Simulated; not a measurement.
# Ca2IP, r2SCAN: a self-consistent calculation at fixed positions

Program: an electronic-structure code (development build), plane waves with its own PAW datasets. The cell is a crystal's, with a point defect. It was generated, and needn't be a real material.

## Input

Lengths are in Å, energies in eV and positions fractional. Keys for the starting density, mixing and convergence are left out.

```yaml
crystal:
  lattice:
    - [4.24178, -0.002412, 0.009662]
    - [-2.122979, 3.617932, -0.00343]
    - [-2.105004, 1.209557, 7.180296]
  atoms:
    - { symbol: Ca, position: [0.258205, 0.772849, 0.68766] }
    - { symbol: I, position: [0.763443, 0.249579, 0.302038] }
    - { symbol: Ca, position: [0.997153, 0.974953, 0.99521] }
    - { symbol: P, position: [0.50673, 0.504764, 0.517095] }
kpoints:
  mp_grid: { grid: [5, 5, 3], shift: [0.0, 0.5, 0.5] }
magnetization:
  spin_polarized: false
scf:
  occupations: { method: cold, width: 0.0285 }
  lower_state_search: "off"
hamiltonian:
  pseudopotentials: { kind: paw }
  xc: r2scan
basis:
  ecutwfc: 500
```

## Result

- Free energy: -11930.0432 eV per cell, -2982.5108 eV per atom (its zero depends on the PAW datasets)
- Energy extrapolated to zero smearing: -11930.0432 eV per cell
- Valence electrons: 42
- k-points at the start of the run: 38
- Spin: not polarised

Electrons near each atom are the smooth valence density's integral over a sphere (radii in Å: Ca 1.40, I 1.40, P 1.39). The spheres may overlap, only waves up to 11 Å⁻¹ are summed, and the values aren't ionic charges.

| Atom | Electrons |
|---|---|
| Ca 1 | 8.62 |
| I 2 | 15.11 |
| Ca 3 | 8.38 |
| P 4 | 4.49 |

Long-wave Fourier components of the smooth valence density, as the integral over the cell of the density times exp(-iG·r), in electrons:

| h k l | d, Å | Re | Im |
|---|---|---|---|
| 0 0 1 | 7.185 | -3.87 | -5.69 |
| 1 0 0 | 3.608 | 4.38 | 5.46 |
| 1 -1 -1 | 3.607 | 8.30 | -6.57 |
| 0 0 2 | 3.592 | -5.04 | 1.99 |
| 0 1 0 | 3.566 | 4.58 | -4.25 |
| 1 -1 0 | 3.470 | -8.96 | -0.68 |
| 1 0 -1 | 3.459 | -8.05 | 0.22 |
| 0 1 1 | 3.430 | -8.31 | 2.71 |
| 1 0 1 | 3.032 | 22.1 | -2.21 |
| 1 -1 -2 | 3.023 | 20.2 | 1.22 |
| 0 1 -1 | 3.002 | 21.7 | 1.28 |
| 1 -1 1 | 2.795 | 9.99 | 3.62 |
| 1 0 -2 | 2.783 | 12.7 | -4.95 |
| 0 1 2 | 2.772 | 12.5 | 4.79 |

This state isn't known to be the ground state.
